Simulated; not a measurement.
# Ag2S4Cs4, a composed functional: a self-consistent calculation at fixed positions

Program: an electronic-structure code (development build), plane waves with its own PAW datasets. The cell is a slab in vacuum. It was generated, and needn't be a real material.

## Input

Lengths are in Å, energies in eV and positions fractional. Keys for the starting density, mixing and convergence are left out.

```yaml
crystal:
  lattice:
    - [10.010016, 0.0, 0.0]
    - [0.629033, 8.673516, 0.0]
    - [0.0, 0.0, 20.4284413]
  atoms:
    - { symbol: Ag, position: [0.107354, 0.936901, 0.42488396] }
    - { symbol: Ag, position: [0.292691, 0.759092, 0.51662285] }
    - { symbol: S, position: [0.505242, 0.643791, 0.4975232] }
    - { symbol: S, position: [0.850042, 0.073605, 0.44997092] }
    - { symbol: S, position: [0.300936, 0.070576, 0.50533365] }
    - { symbol: S, position: [0.108733, 0.684971, 0.48115407] }
    - { symbol: Cs, position: [0.550124, 0.01042, 0.58391343] }
    - { symbol: Cs, position: [0.233925, 0.397939, 0.55436357] }
    - { symbol: Cs, position: [0.826757, 0.451556, 0.54386728] }
    - { symbol: Cs, position: [0.559347, 0.264336, 0.41608657] }
kpoints:
  mp_grid: { grid: [2, 2, 1], shift: [0.0, 0.0, 0.0] }
magnetization:
  spin_polarized: false
scf:
  occupations: { method: fermi_dirac }
  lower_state_search: "off"
hamiltonian:
  pseudopotentials: { kind: paw }
  xc: { exchange: r2scan, correlation: pbe }
efield:
  axis: 3
  dipole_correction: true
basis:
  ecutwfc: 500
```

## Result

- Free energy: -41574.7141 eV per cell, -4157.4714 eV per atom (its zero depends on the PAW datasets)
- Energy extrapolated to zero smearing: -41574.5493 eV per cell
- Valence electrons: 98
- k-points at the start of the run: 4
- Spin: not polarised

Electrons near each atom are the smooth valence density's integral over a sphere (radii in Å: Ag 1.40, S 1.32, Cs 1.40). The spheres may overlap, only waves up to 11 Å⁻¹ are summed, and the values aren't ionic charges.

| Atom | Electrons |
|---|---|
| Ag 1 | 17.85 |
| Ag 2 | 18.34 |
| S 3 | 5.26 |
| S 4 | 5.08 |
| S 5 | 5.26 |
| S 6 | 5.49 |
| Cs 7 | 6.71 |
| Cs 8 | 6.73 |
| Cs 9 | 6.68 |
| Cs 10 | 6.69 |

Long-wave Fourier components of the smooth valence density, as its integral over the cell times exp(-iG·r), in electrons:

| h k l | d, Å | Re | Im |
|---|---|---|---|
| 0 0 1 | 20.428 | -90.8 | -3.98 |
| 0 0 2 | 10.214 | 71.7 | 6.48 |
| 1 0 0 | 9.984 | -0.65 | -28.8 |
| 1 0 1 | 8.970 | -0.54 | 20.5 |
| 1 0 -1 | 8.970 | 1.53 | 35.3 |
| 0 1 0 | 8.674 | 15.8 | 14.9 |
| 0 1 1 | 7.984 | -13.5 | -23.7 |
| 0 1 -1 | 7.984 | -13.3 | -7.26 |
| 1 0 2 | 7.140 | 1.08 | -12.5 |
| 1 0 -2 | 7.140 | -1.84 | -38.3 |
| 0 0 3 | 6.809 | -46.7 | -6.51 |
| 1 1 0 | 6.796 | 29.6 | -3.84 |
| 0 1 2 | 6.611 | 7.07 | 31.7 |
| 0 1 -2 | 6.611 | 6.90 | 1.93 |

This state isn't known to be the ground state.
